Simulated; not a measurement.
# KFeSb2, HSE06: a self-consistent calculation at fixed positions

Program: an electronic-structure code (development build), plane waves with its own PAW datasets. The cell is a known structure type with other elements put in, then strained and with its atoms displaced. It was generated, and needn't be a real material.

## Input

Lengths are in Å, energies in eV and positions fractional. Keys for the starting density, mixing and convergence are left out.

```yaml
crystal:
  lattice:
    - [1.029148, -3.714023, 0.016644]
    - [0.06522, 2.036105, -3.494604]
    - [6.237982, 3.772683, -0.12232]
  atoms:
    - { symbol: K, position: [0.016925, 0.00203, 0.99371] }
    - { symbol: Fe, position: [0.489115, 0.502994, 0.504255] }
    - { symbol: Sb, position: [0.229871, 0.756756, 0.630662] }
    - { symbol: Sb, position: [0.724615, 0.253089, 0.307947] }
kpoints:
  mp_grid: { grid: [3, 3, 2], shift: [0, 0, 0] }
magnetization:
  spin_polarized: false
scf:
  occupations: { method: cold, width: 0.0211 }
hamiltonian:
  pseudopotentials: { kind: paw }
  xc: hse06
basis:
  ecutwfc: 420
```

## Result

The hybrid ran on the mesh above. Its free energy and density were then corrected to a 5×5×3 mesh, by adding the change that a PBE run showed between the two meshes.

- Free energy: -18993.0776 eV per cell, -4748.2694 eV per atom (its zero depends on the PAW datasets)
- Valence electrons: 55
- k-points at the start of the run: 10
- Spin: not polarised

Electrons near each atom are the smooth valence density's integral over a sphere (radii in Å: K 1.40, Fe 1.40, Sb 1.40). The spheres may overlap, only waves up to 11 Å⁻¹ are summed, and the values aren't ionic charges.

| Atom | Electrons |
|---|---|
| K 1 | 7.94 |
| Fe 2 | 16.21 |
| Sb 3 | 13.38 |
| Sb 4 | 13.22 |

Long-wave Fourier components of the smooth valence density, as its integral over the cell times exp(-iG·r), in electrons:

| h k l | d, Å | Re | Im |
|---|---|---|---|
| 0 0 1 | 6.896 | -21.0 | -2.03 |
| 0 1 0 | 3.476 | -6.61 | 0.07 |
| 0 0 2 | 3.448 | 9.73 | -3.65 |
| 0 1 1 | 3.368 | 1.45 | -3.13 |
| 1 -1 -1 | 3.360 | 3.56 | -2.46 |
| 1 0 0 | 3.330 | -7.11 | -1.35 |
| 1 -1 0 | 3.215 | -1.15 | -2.72 |
| 1 0 -1 | 3.200 | 1.48 | 1.18 |
| 0 1 -1 | 2.894 | 30.3 | -3.51 |
| 1 -1 -2 | 2.857 | 23.0 | -0.89 |
| 1 0 1 | 2.831 | 29.5 | 5.00 |
| 0 1 2 | 2.715 | 7.32 | 6.15 |
| 1 -1 1 | 2.608 | 1.51 | 2.06 |
| 1 0 -2 | 2.607 | 7.62 | -5.47 |

This state isn't known to be the ground state.
